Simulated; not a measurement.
# Zr4O6Mo2, r2SCAN: a self-consistent calculation at fixed positions

Program: an electronic-structure code (development build), plane waves with its own PAW datasets. The cell is a known structure type with other elements put in, then strained and with its atoms displaced. It was generated, and needn't be a real material.

## Input

Lengths are in Å, energies in eV and positions fractional. Keys for the starting density, mixing and convergence are left out.

```yaml
crystal:
  lattice:
    - [2.780246, 4.697694, -0.020388]
    - [2.728753, -4.666853, -0.024674]
    - [2.151847, 0.009439, -5.242359]
  atoms:
    - { symbol: Zr, position: [0.788532, 0.340957, 0.706467] }
    - { symbol: Zr, position: [0.276834, 0.740897, 0.234286] }
    - { symbol: O, position: [0.558631, 0.06321, 0.480868] }
    - { symbol: O, position: [0.975707, 0.483695, 0.98144] }
    - { symbol: Mo, position: [0.115291, 0.943289, 0.731207] }
    - { symbol: Mo, position: [0.944472, 0.089237, 0.278496] }
    - { symbol: O, position: [0.862396, 0.696568, 0.508378] }
    - { symbol: O, position: [0.376463, 0.195812, 0.965573] }
    - { symbol: O, position: [0.181846, 0.312301, 0.470844] }
    - { symbol: O, position: [0.671413, 0.847623, 0.018228] }
    - { symbol: Zr, position: [0.448718, 0.592883, 0.768267] }
    - { symbol: Zr, position: [0.606839, 0.418384, 0.254113] }
kpoints:
  mp_grid: { grid: [4, 4, 4], shift: [0.5, 0.5, 0.5] }
magnetization:
  spin_polarized: false
scf:
  occupations: { method: methfessel_paxton, width: 0.0134 }
  lower_state_search: "off"
hamiltonian:
  pseudopotentials: { kind: paw }
  xc: r2scan
basis:
  ecutwfc: 500
```

## Result

- Free energy: -30129.4686 eV per cell, -2510.7891 eV per atom (its zero depends on the PAW datasets)
- Energy extrapolated to zero smearing: -30129.4686 eV per cell
- Valence electrons: 112
- k-points at the start of the run: 32
- Spin: not polarised

Electrons near each atom are the smooth valence density's integral over a sphere (radii in Å: Zr 1.40, O 0.95, Mo 1.40). The spheres may overlap, only waves up to 11 Å⁻¹ are summed, and the values aren't ionic charges.

| Atom | Electrons |
|---|---|
| Zr 1 | 11.00 |
| Zr 2 | 10.51 |
| O 3 | 5.88 |
| O 4 | 5.83 |
| Mo 5 | 12.92 |
| Mo 6 | 13.09 |
| O 7 | 6.01 |
| O 8 | 5.85 |
| O 9 | 5.92 |
| O 10 | 5.82 |
| Zr 11 | 10.51 |
| Zr 12 | 10.71 |

Long-wave Fourier components of the smooth valence density, as its integral over the cell times exp(-iG·r), in electrons:

| h k l | d, Å | Re | Im |
|---|---|---|---|
| 0 0 1 | 5.225 | -4.16 | -0.45 |
| 1 -1 0 | 4.682 | 3.91 | -4.23 |
| 1 0 0 | 4.485 | 3.37 | 1.87 |
| 0 1 0 | 4.445 | -0.20 | -3.13 |
| 1 0 1 | 4.181 | -3.06 | -2.03 |
| 0 1 1 | 4.152 | -6.03 | 1.30 |
| 1 -1 -1 | 3.489 | -10.3 | 1.30 |
| 1 -1 1 | 3.485 | 7.56 | 2.46 |
| 1 0 -1 | 2.942 | -6.52 | -2.13 |
| 0 1 -1 | 2.930 | -0.91 | 5.84 |
| 1 1 1 | 2.739 | 1.96 | -3.51 |
| 1 0 2 | 2.692 | 0.52 | 2.71 |
| 0 1 2 | 2.685 | 4.98 | -1.95 |
| 2 -1 0 | 2.672 | 2.45 | -3.32 |

This state isn't known to be the ground state.
